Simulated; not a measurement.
# Sb2I6, a composed functional: a self-consistent calculation at fixed positions

Program: an electronic-structure code (development build), plane waves with its own PAW datasets. The cell is a known structure type with other elements put in, at an estimated volume. It was generated, and needn't be a real material.

## Input

Lengths are in Å, energies in eV and positions fractional. Keys for the starting density, mixing and convergence are left out.

```yaml
crystal:
  lattice:
    - [3.23841, -2.559215, -6.177479]
    - [-0.000237, 4.127578, -6.177479]
    - [5.283755, 6.686793, 0.0]
  atoms:
    - { symbol: Sb, position: [0.1985, 0.603, 0.5955] }
    - { symbol: Sb, position: [0.8015, 0.397, 0.4045] }
    - { symbol: I, position: [0.4307, 0.8204, 0.2466] }
    - { symbol: I, position: [0.7489, 0.1841, 0.2466] }
    - { symbol: I, position: [0.067, 0.5023, 0.2466] }
    - { symbol: I, position: [0.5693, 0.1796, 0.7534] }
    - { symbol: I, position: [0.2511, 0.8159, 0.7534] }
    - { symbol: I, position: [0.933, 0.4977, 0.7534] }
kpoints:
  mp_grid: { grid: [3, 3, 3], shift: [0.0, 0.0, 0.0] }
magnetization:
  spin_polarized: false
scf:
  occupations: { method: fermi_dirac }
  lower_state_search: "off"
hamiltonian:
  pseudopotentials: { kind: paw }
  xc:
    exchange: { pbe: { weight: 1.0, kappa: 1.187, mu: 0.2604 } }
    correlation: pbesol
basis:
  ecutwfc: 420
```

## Result

- Free energy: -58482.5935 eV per cell, -7310.3242 eV per atom (its zero depends on the PAW datasets)
- Energy extrapolated to zero smearing: -58482.5935 eV per cell
- Valence electrons: 132
- k-points at the start of the run: 14
- Spin: not polarised

Electrons near each atom are the smooth valence density's integral over a sphere (radii in Å: Sb 1.40, I 1.40). The spheres may overlap, only waves up to 11 Å⁻¹ are summed, and the values aren't ionic charges.

| Atom | Electrons |
|---|---|
| Sb 1 | 13.10 |
| Sb 2 | 13.10 |
| I 3 | 15.15 |
| I 4 | 15.15 |
| I 5 | 15.15 |
| I 6 | 15.15 |
| I 7 | 15.15 |
| I 8 | 15.15 |

Long-wave Fourier components of the smooth valence density, as its integral over the cell times exp(-iG·r), in electrons:

| h k l | d, Å | Re | Im |
|---|---|---|---|
| 0 0 1 | 7.364 | -20.1 | 0.00 |
| 1 0 0 | 6.178 | 8.07 | 0.00 |
| 0 1 1 | 6.178 | 8.07 | 0.00 |
| 1 1 0 | 6.178 | 8.07 | 0.00 |
| 0 1 0 | 5.560 | -24.5 | 0.00 |
| 1 0 -1 | 5.560 | -24.5 | 0.00 |
| 1 1 1 | 5.560 | -24.5 | 0.00 |
| 1 0 1 | 4.191 | 10.3 | 0.00 |
| 0 1 2 | 4.191 | 10.3 | 0.00 |
| 1 1 -1 | 4.191 | 10.3 | 0.00 |
| 1 -1 -1 | 3.715 | -14.7 | 0.00 |
| 1 2 1 | 3.715 | -14.7 | 0.00 |
| 2 1 0 | 3.715 | -14.7 | 0.00 |
| 0 0 2 | 3.682 | -63.1 | 0.00 |

This state isn't known to be the ground state.
